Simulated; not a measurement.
# Lu2Rh4, r2SCAN: a self-consistent calculation at fixed positions

Program: an electronic-structure code (development build), plane waves with its own PAW datasets. The cell is a known structure type with other elements put in, at an estimated volume. It was generated, and needn't be a real material.

## Input

Lengths are in Å, energies in eV and positions fractional. Keys for the starting density, mixing and convergence are left out.

```yaml
crystal:
  lattice:
    - [0.0, 3.699323, 3.699323]
    - [3.699323, 0.0, 3.699323]
    - [3.699323, 3.699323, 0.0]
  atoms:
    - { symbol: Lu, position: [0.0, 0.0, 0.0] }
    - { symbol: Lu, position: [0.25, 0.25, 0.25] }
    - { symbol: Rh, position: [0.625, 0.625, 0.625] }
    - { symbol: Rh, position: [0.125, 0.625, 0.625] }
    - { symbol: Rh, position: [0.625, 0.625, 0.125] }
    - { symbol: Rh, position: [0.625, 0.125, 0.625] }
kpoints:
  mp_grid: { grid: [4, 4, 4], shift: [0.0, 0.0, 0.0] }
magnetization:
  spin_polarized: false
scf:
  occupations: { method: fermi_dirac }
  lower_state_search: "off"
hamiltonian:
  pseudopotentials: { kind: paw }
  xc: r2scan
basis:
  ecutwfc: 500
```

## Result

- Free energy: -55153.1894 eV per cell, -9192.1982 eV per atom (its zero depends on the PAW datasets)
- Energy extrapolated to zero smearing: -55153.1165 eV per cell
- Valence electrons: 118
- k-points at the start of the run: 8
- Spin: not polarised

Electrons near each atom are the smooth valence density's integral over a sphere (radii in Å: Lu 1.40, Rh 1.40). The spheres may overlap, only waves up to 11 Å⁻¹ are summed, and the values aren't ionic charges.

| Atom | Electrons |
|---|---|
| Lu 1 | 22.93 |
| Lu 2 | 22.93 |
| Rh 3 | 16.51 |
| Rh 4 | 16.51 |
| Rh 5 | 16.51 |
| Rh 6 | 16.51 |

Long-wave Fourier components of the smooth valence density, as the integral over the cell of the density times exp(-iG·r), in electrons:

| h k l | d, Å | Re | Im |
|---|---|---|---|
| 0 0 1 | 4.272 | 1.29 | -1.29 |
| 0 1 0 | 4.272 | 1.29 | -1.29 |
| 1 0 0 | 4.272 | 1.29 | -1.29 |
| 1 1 1 | 4.272 | 1.29 | 1.29 |
| 1 -1 0 | 2.616 | 31.3 | 0.00 |
| 0 1 -1 | 2.616 | 31.3 | 0.00 |
| 1 0 -1 | 2.616 | 31.3 | 0.00 |
| 1 1 2 | 2.616 | 31.3 | 0.00 |
| 1 2 1 | 2.616 | 31.3 | 0.00 |
| 2 1 1 | 2.616 | 31.3 | 0.00 |
| 0 2 1 | 2.231 | 25.0 | 25.0 |
| 1 1 -1 | 2.231 | 25.0 | -25.0 |
| 1 2 0 | 2.231 | 25.0 | 25.0 |
| 1 -1 1 | 2.231 | 25.0 | -25.0 |

This state isn't known to be the ground state.
